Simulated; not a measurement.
# Au4Al4, PBE: a self-consistent calculation at fixed positions

Program: an electronic-structure code (development build), plane waves with its own PAW datasets. The cell is a known structure type with other elements put in, at an estimated volume. It was generated, and needn't be a real material.

## Input

Lengths are in Å, energies in eV and positions fractional. Keys for the starting density, mixing and convergence are left out.

```yaml
crystal:
  lattice:
    - [5.061122, 0.0, 0.0]
    - [0.0, 5.061122, 0.0]
    - [0.0, 0.0, 5.061122]
  atoms:
    - { symbol: Au, position: [0.15, 0.15, 0.15] }
    - { symbol: Au, position: [0.35, 0.85, 0.65] }
    - { symbol: Au, position: [0.65, 0.35, 0.85] }
    - { symbol: Au, position: [0.85, 0.65, 0.35] }
    - { symbol: Al, position: [0.844, 0.844, 0.844] }
    - { symbol: Al, position: [0.656, 0.156, 0.344] }
    - { symbol: Al, position: [0.344, 0.656, 0.156] }
    - { symbol: Al, position: [0.156, 0.344, 0.656] }
kpoints:
  mp_grid: { grid: [4, 4, 4], shift: [0.0, 0.0, 0.0] }
magnetization:
  spin_polarized: false
scf:
  occupations: { method: cold, width: 0.0332 }
  lower_state_search: "off"
hamiltonian:
  pseudopotentials: { kind: paw }
  xc: pbe
basis:
  ecutwfc: 420
```

## Result

- Free energy: -54749.4784 eV per cell, -6843.6848 eV per atom (its zero depends on the PAW datasets)
- Energy extrapolated to zero smearing: -54749.4775 eV per cell
- Valence electrons: 88
- k-points at the start of the run: 11
- Spin: not polarised

Electrons near each atom are the smooth valence density's integral over a sphere (radii in Å: Au 1.40, Al 1.40). The spheres may overlap, only waves up to 11 Å⁻¹ are summed, and the values aren't ionic charges.

| Atom | Electrons |
|---|---|
| Au 1 | 18.03 |
| Au 2 | 18.03 |
| Au 3 | 18.03 |
| Au 4 | 18.03 |
| Al 5 | 2.19 |
| Al 6 | 2.19 |
| Al 7 | 2.19 |
| Al 8 | 2.19 |

Long-wave Fourier components of the smooth valence density, as the integral over the cell of the density times exp(-iG·r), in electrons:

| h k l | d, Å | Re | Im |
|---|---|---|---|
| 0 1 1 | 3.579 | 0.00 | -23.8 |
| 0 1 -1 | 3.579 | 0.00 | -23.8 |
| 1 0 1 | 3.579 | 0.00 | -23.8 |
| 1 0 -1 | 3.579 | 0.00 | 23.8 |
| 1 1 0 | 3.579 | 0.00 | -23.8 |
| 1 -1 0 | 3.579 | 0.00 | -23.8 |
| 1 1 1 | 2.922 | 9.57 | 23.3 |
| 1 1 -1 | 2.922 | 9.57 | -23.3 |
| 1 -1 1 | 2.922 | 9.57 | -23.3 |
| 1 -1 -1 | 2.922 | 9.57 | 23.3 |
| 0 0 2 | 2.531 | -12.4 | 0.00 |
| 0 2 0 | 2.531 | -12.4 | 0.00 |
| 2 0 0 | 2.531 | -12.4 | 0.00 |
| 0 1 2 | 2.263 | 0.00 | -19.0 |

This state isn't known to be the ground state.
